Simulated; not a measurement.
# Cu4S8Sm4, a composed functional +U: a self-consistent calculation at fixed positions

Program: an electronic-structure code (development build), plane waves with its own PAW datasets. The cell is strained, with displaced atoms. It was generated, and needn't be a real material.

## Input

Lengths are in Å, energies in eV and positions fractional. Keys for the starting density, mixing and convergence are left out.

```yaml
crystal:
  lattice:
    - [6.471401, -0.109225, 0.071862]
    - [-0.11996, 7.187936, 0.087054]
    - [-0.916298, 0.098873, 6.660077]
  atoms:
    - { symbol: Cu, position: [0.408691, 0.146921, 0.450788] }
    - { symbol: Cu, position: [0.582982, 0.644765, 0.0846] }
    - { symbol: Cu, position: [0.576765, 0.833035, 0.553808] }
    - { symbol: Cu, position: [0.402242, 0.342301, 0.938751] }
    - { symbol: S, position: [0.411291, 0.617037, 0.73473] }
    - { symbol: S, position: [0.607944, 0.12051, 0.773974] }
    - { symbol: S, position: [0.60421, 0.383372, 0.30318] }
    - { symbol: S, position: [0.409889, 0.87617, 0.24188] }
    - { symbol: S, position: [0.087787, 0.23006, 0.491039] }
    - { symbol: S, position: [0.92368, 0.712086, 0.002635] }
    - { symbol: S, position: [0.931171, 0.770728, 0.505089] }
    - { symbol: S, position: [0.080613, 0.272418, 0.015682] }
    - { symbol: Sm, position: [0.791946, 0.042906, 0.197975] }
    - { symbol: Sm, position: [0.206789, 0.546385, 0.306725] }
    - { symbol: Sm, position: [0.193801, 0.947821, 0.799084] }
    - { symbol: Sm, position: [0.805385, 0.454879, 0.717623] }
kpoints:
  mp_grid: { grid: [3, 3, 3], shift: [0.0, 0.0, 0.5] }
magnetization:
  spin_polarized: false
scf:
  occupations: { method: fermi_dirac }
hamiltonian:
  pseudopotentials: { kind: paw }
  xc:
    exchange: { pbe: { weight: 1.0, kappa: 0.722, mu: 0.1951 } }
    correlation: lyp
  hubbard:
    projectors: all-electron-ortho-atomic
    sites:
      - { species: Cu, l: d, u_eff: 4.53 }
      - { species: Sm, l: f, u_eff: 3.14 }
basis:
  ecutwfc: 420
```

## Result

- Free energy: -66466.2326 eV per cell, -4154.1395 eV per atom (its zero depends on the PAW datasets)
- Energy extrapolated to zero smearing: -66465.9815 eV per cell
- Valence electrons: 188
- k-points at the start of the run: 14
- Spin: not polarised

Electrons near each atom are the smooth valence density's integral over a sphere (radii in Å: Cu 1.40, S 1.32, Sm 1.40). The spheres may overlap, only waves up to 11 Å⁻¹ are summed, and the values aren't ionic charges.

| Atom | Electrons |
|---|---|
| Cu 1 | 18.82 |
| Cu 2 | 18.70 |
| Cu 3 | 18.80 |
| Cu 4 | 18.67 |
| S 5 | 5.47 |
| S 6 | 5.43 |
| S 7 | 5.42 |
| S 8 | 5.52 |
| S 9 | 5.45 |
| S 10 | 5.45 |
| S 11 | 5.44 |
| S 12 | 5.46 |
| Sm 13 | 13.69 |
| Sm 14 | 13.72 |
| Sm 15 | 13.69 |
| Sm 16 | 13.71 |

Eigenvalues of the Hubbard occupation matrices (for one spin):

- Cu 1 3d: 0.97 0.97 0.98 0.99 0.99
- Cu 2 3d: 0.97 0.98 0.98 0.99 0.99
- Cu 3 3d: 0.97 0.98 0.98 0.99 0.99
- Cu 4 3d: 0.97 0.98 0.98 0.99 0.99
- Sm 13 4f: 0.01 0.01 0.01 0.01 0.74 0.98 0.98
- Sm 14 4f: 0.01 0.01 0.01 0.01 0.70 0.98 0.99
- Sm 15 4f: 0.01 0.01 0.01 0.01 0.75 0.98 0.98
- Sm 16 4f: 0.01 0.01 0.01 0.01 0.71 0.98 0.99

Long-wave Fourier components of the smooth valence density, as the integral over the cell of the density times exp(-iG·r), in electrons:

| h k l | d, Å | Re | Im |
|---|---|---|---|
| 0 1 0 | 7.183 | -2.10 | 1.28 |
| 0 0 1 | 6.668 | -2.08 | -1.71 |
| 1 0 0 | 6.419 | -42.8 | -2.52 |
| 0 1 1 | 4.949 | -19.9 | -1.88 |
| 1 0 -1 | 4.942 | 1.63 | -1.31 |
| 1 -1 0 | 4.859 | 17.4 | 0.68 |
| 0 1 -1 | 4.827 | -24.9 | -3.43 |
| 1 1 0 | 4.716 | -16.9 | -2.43 |
| 1 0 1 | 4.361 | 4.95 | 4.44 |
| 1 -1 -1 | 4.153 | 0.92 | 1.85 |
| 1 1 -1 | 3.995 | 7.85 | 3.01 |
| 1 -1 1 | 3.734 | 54.3 | -2.50 |
| 1 1 1 | 3.721 | 48.1 | 2.83 |
| 0 2 0 | 3.592 | -0.92 | -2.11 |

This state isn't known to be the ground state. Spin polarisation was switched off, and a magnetic state may lie much lower.
